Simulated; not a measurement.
# Bi2Mg2Fe2, PBE with spin-orbit coupling: a self-consistent calculation at fixed positions

Program: an electronic-structure code (development build), plane waves with its own PAW datasets. The cell is a known structure type with other elements put in, at an estimated volume. It was generated, and needn't be a real material.

## Input

Lengths are in Å, energies in eV and positions fractional. Keys for the starting density, mixing and convergence are left out.

```yaml
crystal:
  lattice:
    - [2.163679, 3.747599, 0.0]
    - [-2.163679, 3.747599, 0.0]
    - [0.0, 0.0, 7.990716]
  atoms:
    - { symbol: Bi, position: [0.3333, 0.3334, 0.75] }
    - { symbol: Bi, position: [0.6666, 0.6667, 0.25] }
    - { symbol: Mg, position: [0.3333, 0.3334, 0.25] }
    - { symbol: Mg, position: [0.6666, 0.6667, 0.75] }
    - { symbol: Fe, position: [0.0, 0.0, 0.0], spin: 4, spin_axis: [0.0, 0.0, 1.0] }
    - { symbol: Fe, position: [0.0, 0.0, 0.5], spin: 4, spin_axis: [0.0, 0.0, 1.0] }
kpoints:
  mp_grid: { grid: [5, 5, 3], shift: [0.0, 0.0, 0.5] }
magnetization:
  noncollinear: true
  spin_orbit: true
scf:
  occupations: { method: fermi_dirac, width: 0.0104 }
hamiltonian:
  pseudopotentials: { kind: paw_fr }
  xc: pbe
basis:
  ecutwfc: 420
```

## Result

- Free energy: -37679.9258 eV per cell, -6279.9876 eV per atom (its zero depends on the PAW datasets)
- Energy extrapolated to zero smearing: -37679.9238 eV per cell
- Valence electrons: 82
- k-points at the start of the run: 30
- Spin: spinor wavefunctions
- Total spin moment of the cell: about (0.0, 0.0, 6.0) μB

Electrons near each atom are the smooth valence density's integral over a sphere (radii in Å: Bi 1.40, Mg 1.40, Fe 1.40). The spheres may overlap, only waves up to 11 Å⁻¹ are summed, and the values aren't ionic charges. The spin moments are the program's own, under a smooth weight round each atom that overlaps its neighbours', so an atom can show some of a neighbour's spin and they needn't add up to the total.

| Atom | Electrons | Spin moment (x, y, z), μB |
|---|---|---|
| Bi 1 | 13.21 | 0.00, 0.00, 0.02 |
| Bi 2 | 13.21 | 0.00, 0.00, 0.02 |
| Mg 3 | 9.38 | 0.00, 0.00, -0.01 |
| Mg 4 | 9.38 | 0.00, 0.00, -0.01 |
| Fe 5 | 15.00 | 0.00, 0.00, 2.72 |
| Fe 6 | 15.00 | 0.00, 0.00, 2.72 |

Long-wave Fourier components of the smooth valence density, as its integral over the cell times exp(-iG·r), in electrons:

| h k l | d, Å | Re | Im |
|---|---|---|---|
| 0 0 2 | 3.995 | -10.4 | 0.00 |
| 0 1 0 | 3.748 | 7.83 | 0.01 |
| 1 0 0 | 3.748 | 7.83 | -0.01 |
| 1 1 0 | 3.748 | 7.84 | 0.00 |
| 0 1 1 | 3.393 | 2.63 | 0.00 |
| 0 1 -1 | 3.393 | -2.63 | 0.00 |
| 1 0 1 | 3.393 | 2.63 | 0.00 |
| 1 0 -1 | 3.393 | -2.63 | 0.00 |
| 1 1 1 | 3.393 | -2.63 | 0.00 |
| 1 1 -1 | 3.393 | 2.63 | 0.00 |
| 0 1 2 | 2.733 | 35.4 | 0.00 |
| 0 1 -2 | 2.733 | 35.4 | 0.00 |
| 1 0 2 | 2.733 | 35.4 | 0.00 |
| 1 0 -2 | 2.733 | 35.4 | 0.00 |

This state isn't known to be the ground state.
